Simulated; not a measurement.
# OsMnS2, a composed functional: a self-consistent calculation at fixed positions

Program: an electronic-structure code (development build), plane waves with its own PAW datasets. The cell is a known structure type with other elements put in, at an estimated volume. It was generated, and needn't be a real material.

## Input

Lengths are in Å, energies in eV and positions fractional. Keys for the starting density, mixing and convergence are left out.

```yaml
crystal:
  lattice:
    - [3.43792811, 0.0, 0.0]
    - [-1.71896405, 2.97733359, 0.0]
    - [0.0, 0.0, 6.71869328]
  atoms:
    - { symbol: Os, position: [0.3333, 0.6667, 0.545], spin: 2.0 }
    - { symbol: Mn, position: [0.0, 0.0, 0.0], spin: -4.5 }
    - { symbol: S, position: [0.3333, 0.6667, 0.186], spin: 0.0 }
    - { symbol: S, position: [0.6667, 0.3333, 0.814], spin: 0.0 }
kpoints:
  mp_grid: { grid: [6, 6, 3], shift: [0, 0, 0] }
magnetization:
  spin_polarized: true
scf:
  occupations: { method: gaussian, width: 0.0152 }
hamiltonian:
  pseudopotentials: { kind: paw }
  xc:
    exchange: hjs_pbesol
    correlation: pbesol
    exx: { coeff: 0.284, omega: 0.188 }
basis:
  ecutwfc: 420
```

## Result

- Free energy: -16950.5091 eV per cell, -4237.6273 eV per atom (its zero depends on the PAW datasets)
- Energy extrapolated to zero smearing: -16950.5091 eV per cell
- Valence electrons: 43
- k-points at the start of the run: 34
- Spin: collinear
- Total spin moment of the cell: about -1.0 μB

Electrons near each atom are the smooth valence density's integral over a sphere (radii in Å: Os 1.40, Mn 1.40, S 1.32). The spheres may overlap, only waves up to 11 Å⁻¹ are summed, and the values aren't ionic charges. The spin moments are the program's own, from other spheres that don't overlap.

| Atom | Electrons | Spin moment, μB |
|---|---|---|
| Os 1 | 14.31 | 2.40 |
| Mn 2 | 14.69 | -3.91 |
| S 3 | 5.58 | 0.08 |
| S 4 | 5.61 | 0.14 |

Long-wave Fourier components of the smooth valence density, as its integral over the cell times exp(-iG·r), in electrons:

| h k l | d, Å | Re | Im |
|---|---|---|---|
| 0 0 1 | 6.719 | 4.15 | 3.85 |
| 0 0 2 | 3.359 | 15.1 | -5.36 |
| 0 1 0 | 2.977 | 3.29 | 7.72 |
| 1 0 0 | 2.977 | 3.29 | -7.72 |
| 1 -1 0 | 2.977 | 3.28 | 7.72 |
| 0 1 1 | 2.722 | 14.2 | -7.87 |
| 0 1 -1 | 2.722 | 11.2 | -5.61 |
| 1 0 1 | 2.722 | 11.2 | 5.61 |
| 1 0 -1 | 2.722 | 14.2 | 7.87 |
| 1 -1 1 | 2.722 | 14.2 | -7.87 |
| 1 -1 -1 | 2.722 | 11.2 | -5.61 |
| 0 0 3 | 2.240 | 1.86 | 4.68 |
| 0 1 2 | 2.228 | 11.1 | 6.18 |
| 0 1 -2 | 2.228 | 2.13 | 2.89 |

This state isn't known to be the ground state.
